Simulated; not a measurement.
# Rb2TeBr6, a composed functional: a self-consistent calculation at fixed positions

Program: an electronic-structure code (development build), plane waves with its own PAW datasets. The cell is a known structure type with other elements put in, then strained and with its atoms displaced. It was generated, and needn't be a real material.

## Input

Lengths are in Å, energies in eV and positions fractional. Keys for the starting density, mixing and convergence are left out.

```yaml
crystal:
  lattice:
    - [0.029656, 5.486694, 5.391393]
    - [5.537135, -0.020263, 5.441312]
    - [5.548518, 5.547997, -0.031646]
  atoms:
    - { symbol: Rb, position: [0.271894, 0.266712, 0.231563] }
    - { symbol: Rb, position: [0.764026, 0.721091, 0.764771] }
    - { symbol: Te, position: [0.982435, 0.00122, 0.009317] }
    - { symbol: Br, position: [0.774343, 0.256069, 0.209045] }
    - { symbol: Br, position: [0.249933, 0.759397, 0.235283] }
    - { symbol: Br, position: [0.258241, 0.771093, 0.733553] }
    - { symbol: Br, position: [0.769183, 0.193299, 0.715909] }
    - { symbol: Br, position: [0.254484, 0.218881, 0.731483] }
    - { symbol: Br, position: [0.763622, 0.737743, 0.257829] }
kpoints:
  mp_grid: { grid: [3, 3, 3], shift: [0.5, 0.0, 0.0] }
magnetization:
  spin_polarized: false
scf:
  occupations: { method: fermi_dirac, width: 0.0282 }
  lower_state_search: "off"
hamiltonian:
  pseudopotentials: { kind: paw }
  xc:
    exchange: { pbe: { weight: 1.0, kappa: 1.073, mu: 0.216 } }
    correlation: pbe
basis:
  ecutwfc: 420
```

## Result

- Free energy: -30233.4736 eV per cell, -3359.2748 eV per atom (its zero depends on the PAW datasets)
- Energy extrapolated to zero smearing: -30233.4736 eV per cell
- Valence electrons: 76
- k-points at the start of the run: 14
- Spin: not polarised

Electrons near each atom are the smooth valence density's integral over a sphere (radii in Å: Rb 1.40, Te 1.40, Br 1.40). The spheres may overlap, only waves up to 11 Å⁻¹ are summed, and the values aren't ionic charges.

| Atom | Electrons |
|---|---|
| Rb 1 | 7.43 |
| Rb 2 | 7.43 |
| Te 3 | 13.87 |
| Br 4 | 6.12 |
| Br 5 | 6.04 |
| Br 6 | 6.05 |
| Br 7 | 6.03 |
| Br 8 | 6.07 |
| Br 9 | 6.08 |

Long-wave Fourier components of the smooth valence density, as its integral over the cell times exp(-iG·r), in electrons:

| h k l | d, Å | Re | Im |
|---|---|---|---|
| 0 0 1 | 6.385 | 14.4 | -0.54 |
| 0 1 0 | 6.369 | 15.2 | 0.28 |
| 1 1 1 | 6.336 | 15.0 | 0.31 |
| 1 0 0 | 6.291 | 14.8 | 1.29 |
| 0 1 1 | 5.528 | 9.42 | 2.41 |
| 1 0 1 | 5.527 | 10.4 | 1.62 |
| 1 1 0 | 5.432 | 10.2 | 0.41 |
| 1 1 2 | 3.923 | 14.3 | -4.18 |
| 0 1 -1 | 3.903 | 13.0 | -2.12 |
| 1 -1 0 | 3.894 | 13.6 | -0.08 |
| 1 2 1 | 3.881 | 12.6 | 1.80 |
| 1 0 -1 | 3.868 | 13.3 | 1.87 |
| 2 1 1 | 3.845 | 13.4 | -3.03 |
| 1 0 2 | 3.347 | 8.12 | 0.36 |

This state isn't known to be the ground state.
